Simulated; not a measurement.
# Rb2As6Si, PBE: a self-consistent calculation at fixed positions

Program: an electronic-structure code (development build), plane waves with its own PAW datasets. The cell is a known structure type with other elements put in, then strained and with its atoms displaced. It was generated, and needn't be a real material.

## Input

Lengths are in Å, energies in eV and positions fractional. Keys for the starting density, mixing and convergence are left out.

```yaml
crystal:
  lattice:
    - [6.486608, 2.0e-06, -1.7e-05]
    - [-3.243302, 5.617589, -7.9e-05]
    - [-1.4e-05, -8.4e-05, 5.338544]
  atoms:
    - { symbol: Rb, position: [0.350007, 0.696734, 0.714603] }
    - { symbol: Rb, position: [0.646191, 0.315473, 0.323895] }
    - { symbol: As, position: [0.145877, 0.838835, 0.183104] }
    - { symbol: As, position: [0.125873, 0.286898, 0.223] }
    - { symbol: As, position: [0.698537, 0.843528, 0.205297] }
    - { symbol: As, position: [0.811406, 0.113847, 0.821238] }
    - { symbol: As, position: [0.287067, 0.162833, 0.804079] }
    - { symbol: As, position: [0.856889, 0.714488, 0.795086] }
    - { symbol: Si, position: [0.017047, 0.014957, 0.997505] }
kpoints:
  mp_grid: { grid: [3, 3, 4], shift: [0.0, 0.0, 0.5] }
magnetization:
  spin_polarized: false
scf:
  occupations: { method: fermi_dirac }
  lower_state_search: "off"
hamiltonian:
  pseudopotentials: { kind: paw }
  xc: pbe
basis:
  ecutwfc: 420
```

## Result

- Free energy: -36293.9090 eV per cell, -4032.6566 eV per atom (its zero depends on the PAW datasets)
- Energy extrapolated to zero smearing: -36293.8050 eV per cell
- Valence electrons: 112
- k-points at the start of the run: 18
- Spin: not polarised

Electrons near each atom are the smooth valence density's integral over a sphere (radii in Å: Rb 1.40, As 1.40, Si 1.40). The spheres may overlap, only waves up to 11 Å⁻¹ are summed, and the values aren't ionic charges.

| Atom | Electrons |
|---|---|
| Rb 1 | 7.58 |
| Rb 2 | 7.54 |
| As 3 | 14.34 |
| As 4 | 14.33 |
| As 5 | 14.25 |
| As 6 | 14.40 |
| As 7 | 14.53 |
| As 8 | 14.33 |
| Si 9 | 7.33 |

Long-wave Fourier components of the smooth valence density, as its integral over the cell times exp(-iG·r), in electrons:

| h k l | d, Å | Re | Im |
|---|---|---|---|
| 0 1 0 | 5.618 | 22.9 | 2.15 |
| 1 0 0 | 5.618 | 17.7 | 1.90 |
| 1 -1 0 | 5.618 | 19.3 | 1.74 |
| 0 0 1 | 5.338 | 22.9 | -0.10 |
| 0 1 -1 | 3.870 | 9.22 | 0.01 |
| 1 0 -1 | 3.870 | 15.9 | 2.90 |
| 1 -1 1 | 3.870 | 14.8 | 1.95 |
| 1 -1 -1 | 3.870 | 1.83 | -1.19 |
| 1 0 1 | 3.870 | 4.80 | -2.63 |
| 0 1 1 | 3.870 | 15.2 | 4.49 |
| 1 1 0 | 3.243 | -8.50 | 3.80 |
| 1 -2 0 | 3.243 | -7.66 | 4.72 |
| 2 -1 0 | 3.243 | -8.12 | -1.87 |
| 0 2 0 | 2.809 | -32.6 | -0.25 |

This state isn't known to be the ground state.
